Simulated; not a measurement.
# LaNiZr2F11, a composed functional: a self-consistent calculation at fixed positions

Program: an electronic-structure code (development build), plane waves with its own PAW datasets. The cell is a known structure type with other elements put in, at an estimated volume. It was generated, and needn't be a real material.

## Input

Lengths are in Å, energies in eV and positions fractional. Keys for the starting density, mixing and convergence are left out.

```yaml
crystal:
  lattice:
    - [4.646959, 3.445729, 0.0]
    - [4.646959, -3.445729, 0.0]
    - [3.518928, 0.0, -7.138817]
  atoms:
    - { symbol: La, position: [0.0, 0.0, 0.0] }
    - { symbol: Ni, position: [0.0, 0.0, 0.5] }
    - { symbol: Zr, position: [0.50626, 0.50626, 0.76292] }
    - { symbol: Zr, position: [0.49374, 0.49374, 0.23708] }
    - { symbol: F, position: [0.5, 0.5, 0.5] }
    - { symbol: F, position: [0.3281, 0.6719, 0.0] }
    - { symbol: F, position: [0.6719, 0.3281, 0.0] }
    - { symbol: F, position: [0.2454, 0.2454, 0.351] }
    - { symbol: F, position: [0.7546, 0.7546, 0.649] }
    - { symbol: F, position: [0.2671, 0.2671, 0.8907] }
    - { symbol: F, position: [0.7329, 0.7329, 0.1093] }
    - { symbol: F, position: [0.2215, 0.8121, 0.6846] }
    - { symbol: F, position: [0.1879, 0.7785, 0.3154] }
    - { symbol: F, position: [0.7785, 0.1879, 0.3154] }
    - { symbol: F, position: [0.8121, 0.2215, 0.6846] }
kpoints:
  mp_grid: { grid: [4, 4, 3], shift: [0.0, 0.0, 0.5] }
magnetization:
  spin_polarized: false
scf:
  occupations: { method: fermi_dirac }
  lower_state_search: "off"
hamiltonian:
  pseudopotentials: { kind: paw }
  xc: { exchange: rpbe, correlation: vwn5 }
basis:
  ecutwfc: 420
```

## Result

- Free energy: -29709.2476 eV per cell, -1980.6165 eV per atom (its zero depends on the PAW datasets)
- Energy extrapolated to zero smearing: -29709.0289 eV per cell
- Valence electrons: 130
- k-points at the start of the run: 17
- Spin: not polarised

Electrons near each atom are the smooth valence density's integral over a sphere (radii in Å: La 1.40, Ni 1.38, Zr 1.40, F 0.96). The spheres may overlap, only waves up to 11 Å⁻¹ are summed, and the values aren't ionic charges.

| Atom | Electrons |
|---|---|
| La 1 | 8.29 |
| Ni 2 | 17.46 |
| Zr 3 | 10.24 |
| Zr 4 | 10.24 |
| F 5 | 6.78 |
| F 6 | 6.83 |
| F 7 | 6.83 |
| F 8 | 6.75 |
| F 9 | 6.75 |
| F 10 | 6.82 |
| F 11 | 6.82 |
| F 12 | 6.75 |
| F 13 | 6.75 |
| F 14 | 6.75 |
| F 15 | 6.75 |

Long-wave Fourier components of the smooth valence density, as its integral over the cell times exp(-iG·r), in electrons:

| h k l | d, Å | Re | Im |
|---|---|---|---|
| 0 0 1 | 7.139 | -8.48 | 0.00 |
| 0 1 0 | 5.311 | -0.65 | 0.00 |
| 1 0 0 | 5.311 | -0.65 | 0.00 |
| 0 1 1 | 4.987 | -16.4 | 0.00 |
| 1 0 1 | 4.987 | -16.4 | 0.00 |
| 1 1 1 | 4.590 | -9.44 | 0.00 |
| 1 1 0 | 4.168 | 55.3 | 0.00 |
| 0 1 -1 | 3.782 | -11.9 | 0.00 |
| 1 0 -1 | 3.782 | -11.9 | 0.00 |
| 1 1 2 | 3.613 | 4.10 | 0.00 |
| 0 0 2 | 3.569 | 6.53 | 0.00 |
| 0 1 2 | 3.446 | 38.5 | 0.00 |
| 1 0 2 | 3.446 | 38.5 | 0.00 |
| 1 -1 0 | 3.446 | 35.8 | 0.00 |

This state isn't known to be the ground state.
